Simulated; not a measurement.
# ZnPtC6N6, LDA: a self-consistent calculation at fixed positions

Program: an electronic-structure code (development build), plane waves with its own PAW datasets. The cell is strained, with displaced atoms. It was generated, and needn't be a real material.

## Input

Lengths are in Å, energies in eV and positions fractional. Keys for the starting density, mixing and convergence are left out.

```yaml
crystal:
  lattice:
    - [-0.12267249, 5.43909039, 5.37639058]
    - [5.33034607, 0.09296503, 5.16075306]
    - [5.47560005, 5.36870685, -0.05228895]
  atoms:
    - { symbol: Zn, position: [0.50445158, 0.48911621, 0.50232153] }
    - { symbol: Pt, position: [0.01202943, 0.99360764, 0.01578084] }
    - { symbol: C, position: [0.21066601, 0.1910635, 0.78609453] }
    - { symbol: C, position: [0.78791842, 0.80782156, 0.21785788] }
    - { symbol: C, position: [0.8416506, 0.18165787, 0.17948983] }
    - { symbol: C, position: [0.19291335, 0.81748495, 0.80545798] }
    - { symbol: C, position: [0.20414609, 0.79544078, 0.18707371] }
    - { symbol: C, position: [0.81114278, 0.18136187, 0.82322934] }
    - { symbol: "N", position: [0.26989236, 0.3173642, 0.71568294] }
    - { symbol: "N", position: [0.71068817, 0.71678189, 0.29507337] }
    - { symbol: "N", position: [0.70799631, 0.27744332, 0.30160795] }
    - { symbol: "N", position: [0.30927591, 0.70289553, 0.69715781] }
    - { symbol: "N", position: [0.29783399, 0.69090407, 0.29092342] }
    - { symbol: "N", position: [0.69966151, 0.30489241, 0.69941064] }
kpoints:
  mp_grid: { grid: [3, 3, 3], shift: [0.5, 0.0, 0.5] }
magnetization:
  spin_polarized: false
scf:
  occupations: { method: fermi_dirac }
  lower_state_search: "off"
hamiltonian:
  pseudopotentials: { kind: paw }
  xc: lda
basis:
  ecutwfc: 420
```

## Result

- Free energy: -19173.9701 eV per cell, -1369.5693 eV per atom (its zero depends on the PAW datasets)
- Energy extrapolated to zero smearing: -19173.9701 eV per cell
- Valence electrons: 84
- k-points at the start of the run: 14
- Spin: not polarised

Electrons near each atom are the smooth valence density's integral over a sphere (radii in Å: Zn 1.40, Pt 1.40, C 1.06, N 1.02). The spheres may overlap, only waves up to 11 Å⁻¹ are summed, and the values aren't ionic charges.

| Atom | Electrons |
|---|---|
| Zn 1 | 11.17 |
| Pt 2 | 17.61 |
| C 3 | 5.20 |
| C 4 | 5.75 |
| C 5 | 4.52 |
| C 6 | 4.35 |
| C 7 | 5.15 |
| C 8 | 4.20 |
| N 9 | 5.69 |
| N 10 | 6.06 |
| N 11 | 5.13 |
| N 12 | 5.12 |
| N 13 | 5.56 |
| N 14 | 5.04 |

Long-wave Fourier components of the smooth valence density, as its integral over the cell times exp(-iG·r), in electrons:

| h k l | d, Å | Re | Im |
|---|---|---|---|
| 1 0 0 | 6.359 | 4.58 | -1.30 |
| 0 0 1 | 6.246 | 3.97 | -1.46 |
| 1 1 1 | 6.169 | 5.83 | -2.50 |
| 0 1 0 | 6.025 | 4.35 | 0.29 |
| 0 1 1 | 5.459 | 44.2 | -1.73 |
| 1 0 1 | 5.356 | 43.9 | -3.61 |
| 1 1 0 | 5.288 | 42.7 | -0.06 |
| 1 0 -1 | 3.897 | 13.7 | 0.05 |
| 1 1 2 | 3.833 | 14.2 | -4.37 |
| 2 1 1 | 3.822 | 12.7 | -3.97 |
| 1 -1 0 | 3.813 | 15.0 | 0.64 |
| 1 2 1 | 3.707 | 13.7 | 1.45 |
| 0 1 -1 | 3.706 | 13.6 | 2.84 |
| 1 -1 -1 | 3.328 | 2.05 | 0.37 |

This state isn't known to be the ground state.
